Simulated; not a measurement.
# Ni4Sc2, r2SCAN0: a self-consistent calculation at fixed positions

Program: an electronic-structure code (development build), plane waves with its own PAW datasets. The cell is a known structure type with other elements put in, at an estimated volume. It was generated, and needn't be a real material.

## Input

Lengths are in Å, energies in eV and positions fractional. Keys for the starting density, mixing and convergence are left out.

```yaml
crystal:
  lattice:
    - [-2.064918, 3.236886, 3.538728]
    - [4.129836, 0.0, 0.0]
    - [2.064918, 3.236886, -3.538728]
  atoms:
    - { symbol: Ni, position: [0.205, 0.167, 0.871] }
    - { symbol: Ni, position: [0.629, 0.167, 0.295] }
    - { symbol: Ni, position: [0.795, 0.833, 0.129] }
    - { symbol: Ni, position: [0.371, 0.833, 0.705] }
    - { symbol: Sc, position: [0.81, 0.56, 0.69] }
    - { symbol: Sc, position: [0.19, 0.44, 0.31] }
kpoints:
  mp_grid: { grid: [2, 3, 2], shift: [0, 0, 0] }
magnetization:
  spin_polarized: false
scf:
  occupations: { method: fermi_dirac }
hamiltonian:
  pseudopotentials: { kind: paw }
  xc: r2scan0
basis:
  ecutwfc: 500
```

## Result

The hybrid ran on the mesh above. Its free energy and density were then corrected to a 4×5×4 mesh, by adding the change that an r2SCAN run showed between the two meshes.

- Free energy: -27649.4518 eV per cell, -4608.2420 eV per atom (its zero depends on the PAW datasets)
- Valence electrons: 94
- k-points at the start of the run: 6
- Spin: not polarised

Electrons near each atom are the smooth valence density's integral over a sphere (radii in Å: Ni 1.38, Sc 1.40). The spheres may overlap, only waves up to 11 Å⁻¹ are summed, and the values aren't ionic charges.

| Atom | Electrons |
|---|---|
| Ni 1 | 17.71 |
| Ni 2 | 17.71 |
| Ni 3 | 17.71 |
| Ni 4 | 17.71 |
| Sc 5 | 9.32 |
| Sc 6 | 9.32 |

Long-wave Fourier components of the smooth valence density, as the integral over the cell of the density times exp(-iG·r), in electrons:

| h k l | d, Å | Re | Im |
|---|---|---|---|
| 0 0 1 | 4.777 | 6.89 | 0.00 |
| 1 0 0 | 4.777 | -6.89 | 0.00 |
| 0 1 0 | 3.567 | 16.2 | 0.00 |
| 1 -1 -1 | 3.567 | 16.2 | 0.00 |
| 1 0 -1 | 3.539 | -19.4 | 0.00 |
| 1 0 1 | 3.237 | 37.3 | 0.00 |
| 0 1 -1 | 2.482 | 17.1 | 0.00 |
| 1 1 0 | 2.482 | -17.1 | 0.00 |
| 1 -1 -2 | 2.482 | 17.1 | 0.00 |
| 2 -1 -1 | 2.482 | -17.1 | 0.00 |
| 0 1 2 | 2.397 | 30.6 | 0.00 |
| 1 1 1 | 2.397 | 30.6 | 0.00 |
| 1 -1 1 | 2.397 | 30.6 | 0.00 |
| 2 -1 0 | 2.397 | 30.6 | 0.00 |

This state isn't known to be the ground state. Spin polarisation was switched off, and a magnetic state may lie much lower.
